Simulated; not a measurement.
# Zn4Tm4, r2SCAN +U: a self-consistent calculation at fixed positions

Program: an electronic-structure code (development build), plane waves with its own PAW datasets. The cell is strained, with displaced atoms. It was generated, and needn't be a real material.

## Input

Lengths are in Å, energies in eV and positions fractional. Keys for the starting density, mixing and convergence are left out.

```yaml
crystal:
  lattice:
    - [6.831242, 3.472564, 0.028413]
    - [0.062928, 6.819272, -0.012352]
    - [0.017294, -0.006176, 3.377091]
  atoms:
    - { symbol: Zn, position: [0.242853, 0.116337, 0.483857], spin: 0.0 }
    - { symbol: Zn, position: [0.226923, 0.636969, 0.482742], spin: 0.0 }
    - { symbol: Zn, position: [0.763113, 0.361102, 0.499807], spin: 0.0 }
    - { symbol: Zn, position: [0.754723, 0.864529, 0.486921], spin: 0.0 }
    - { symbol: Tm, position: [0.995684, 0.016947, 0.016138], spin: 2.0 }
    - { symbol: Tm, position: [0.007096, 0.493398, 0.993041], spin: 2.0 }
    - { symbol: Tm, position: [0.487042, 0.260261, 0.006056], spin: 2.0 }
    - { symbol: Tm, position: [0.508174, 0.730046, 0.998801], spin: 2.0 }
kpoints:
  mp_grid: { grid: [3, 3, 5], shift: [0.5, 0.5, 0.5] }
magnetization:
  spin_polarized: true
scf:
  occupations: { method: cold, width: 0.0263 }
hamiltonian:
  pseudopotentials: { kind: paw }
  xc: r2scan
  hubbard:
    projectors: all-electron-ortho-atomic
    sites: [{ species: Tm, l: f, u_eff: 3.95 }]
basis:
  ecutwfc: 500
```

## Result

- Free energy: -64994.6632 eV per cell, -8124.3329 eV per atom (its zero depends on the PAW datasets)
- Energy extrapolated to zero smearing: -64994.6633 eV per cell
- Valence electrons: 140
- k-points at the start of the run: 23
- Spin: collinear
- Total spin moment of the cell: about 8.5 μB

Electrons near each atom are the smooth valence density's integral over a sphere (radii in Å: Zn 1.40, Tm 1.40). The spheres may overlap, only waves up to 11 Å⁻¹ are summed, and the values aren't ionic charges. The spin moments are the program's own, from other spheres that don't overlap.

| Atom | Electrons | Spin moment, μB |
|---|---|---|
| Zn 1 | 11.45 | 0.01 |
| Zn 2 | 11.46 | 0.01 |
| Zn 3 | 11.48 | 0.01 |
| Zn 4 | 11.37 | 0.03 |
| Tm 5 | 20.81 | 2.01 |
| Tm 6 | 20.80 | 2.01 |
| Tm 7 | 20.75 | 2.01 |
| Tm 8 | 20.74 | 2.03 |

Long-wave Fourier components of the smooth valence density, as its integral over the cell times exp(-iG·r), in electrons:

| h k l | d, Å | Re | Im |
|---|---|---|---|
| 1 0 0 | 6.799 | 3.44 | -0.91 |
| 1 1 0 | 6.141 | 1.12 | -1.97 |
| 0 1 0 | 6.050 | -2.79 | -2.30 |
| 2 1 0 | 3.807 | 2.27 | -0.03 |
| 1 -1 0 | 3.743 | 3.73 | 2.61 |
| 1 2 0 | 3.409 | 29.9 | -3.06 |
| 2 0 0 | 3.399 | 30.5 | -0.98 |
| 0 0 1 | 3.377 | 30.2 | -4.14 |
| 2 2 0 | 3.070 | -2.18 | -5.69 |
| 1 0 1 | 3.037 | -3.63 | -1.49 |
| 0 2 0 | 3.025 | -2.72 | -3.94 |
| 1 0 -1 | 3.012 | -1.51 | -0.25 |
| 1 1 1 | 2.961 | 1.81 | -2.54 |
| 0 1 -1 | 2.959 | -3.75 | -0.27 |

This state isn't known to be the ground state. An open f shell has many self-consistent states, and a run often ends in a higher one.
